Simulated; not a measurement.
# Ge4LiFe6, a composed functional: a self-consistent calculation at fixed positions

Program: an electronic-structure code (development build), plane waves with its own PAW datasets. The cell is disordered. It was generated, and needn't be a real material.

## Input

Lengths are in Å, energies in eV and positions fractional. Keys for the starting density, mixing and convergence are left out.

```yaml
crystal:
  lattice:
    - [5.844685, 0.788921, 1.468528]
    - [0.000746, 4.673672, 0.581606]
    - [0.366165, 0.509898, 5.843728]
  atoms:
    - { symbol: Ge, position: [0.752273, 0.741201, 0.652087] }
    - { symbol: Ge, position: [0.069482, 0.899182, 0.322443] }
    - { symbol: Li, position: [0.412873, 0.083218, 0.378674] }
    - { symbol: Fe, position: [0.433424, 0.828207, 0.008114] }
    - { symbol: Fe, position: [0.266691, 0.349253, 0.027629] }
    - { symbol: Fe, position: [0.110636, 0.044487, 0.822118] }
    - { symbol: Fe, position: [0.694496, 0.24107, 0.980637] }
    - { symbol: Fe, position: [0.268849, 0.613686, 0.610676] }
    - { symbol: Fe, position: [0.023825, 0.366738, 0.455527] }
    - { symbol: Ge, position: [0.617907, 0.27585, 0.593064] }
    - { symbol: Ge, position: [0.882478, 0.634833, 0.029555] }
kpoints:
  mp_grid: { grid: [3, 4, 3], shift: [0.5, 0.5, 0.5] }
magnetization:
  spin_polarized: false
scf:
  occupations: { method: fermi_dirac }
  lower_state_search: "off"
hamiltonian:
  pseudopotentials: { kind: paw }
  xc: { exchange: r2scan, correlation: pbe }
basis:
  ecutwfc: 500
```

## Result

- Free energy: -44314.9997 eV per cell, -4028.6363 eV per atom (its zero depends on the PAW datasets)
- Energy extrapolated to zero smearing: -44314.7002 eV per cell
- Valence electrons: 155
- k-points at the start of the run: 18
- Spin: not polarised

Electrons near each atom are the smooth valence density's integral over a sphere (radii in Å: Ge 1.40, Li 1.40, Fe 1.40). The spheres may overlap, only waves up to 11 Å⁻¹ are summed, and the values aren't ionic charges.

| Atom | Electrons |
|---|---|
| Ge 1 | 13.31 |
| Ge 2 | 13.29 |
| Li 3 | 3.25 |
| Fe 4 | 15.70 |
| Fe 5 | 15.85 |
| Fe 6 | 15.72 |
| Fe 7 | 15.67 |
| Fe 8 | 15.69 |
| Fe 9 | 15.96 |
| Ge 10 | 13.23 |
| Ge 11 | 13.08 |

Long-wave Fourier components of the smooth valence density, as its integral over the cell times exp(-iG·r), in electrons:

| h k l | d, Å | Re | Im |
|---|---|---|---|
| 1 0 0 | 5.746 | 13.3 | -9.98 |
| 0 0 1 | 5.504 | 11.7 | 18.4 |
| 1 0 1 | 4.710 | -19.4 | -9.50 |
| 0 1 0 | 4.582 | -5.99 | -3.19 |
| 0 1 1 | 3.859 | 9.25 | -2.81 |
| 1 1 0 | 3.773 | 3.53 | 0.13 |
| 1 1 1 | 3.738 | -7.16 | 0.35 |
| 1 0 -1 | 3.502 | -7.08 | 8.21 |
| 1 -1 0 | 3.418 | -4.44 | -5.14 |
| 0 1 -1 | 3.260 | 10.3 | -0.92 |
| 1 -1 1 | 2.964 | -0.02 | -0.86 |
| 2 0 1 | 2.915 | -0.15 | -2.39 |
| 2 0 0 | 2.873 | -10.9 | -13.6 |
| 1 -1 -1 | 2.848 | 5.96 | -12.0 |

This state isn't known to be the ground state.
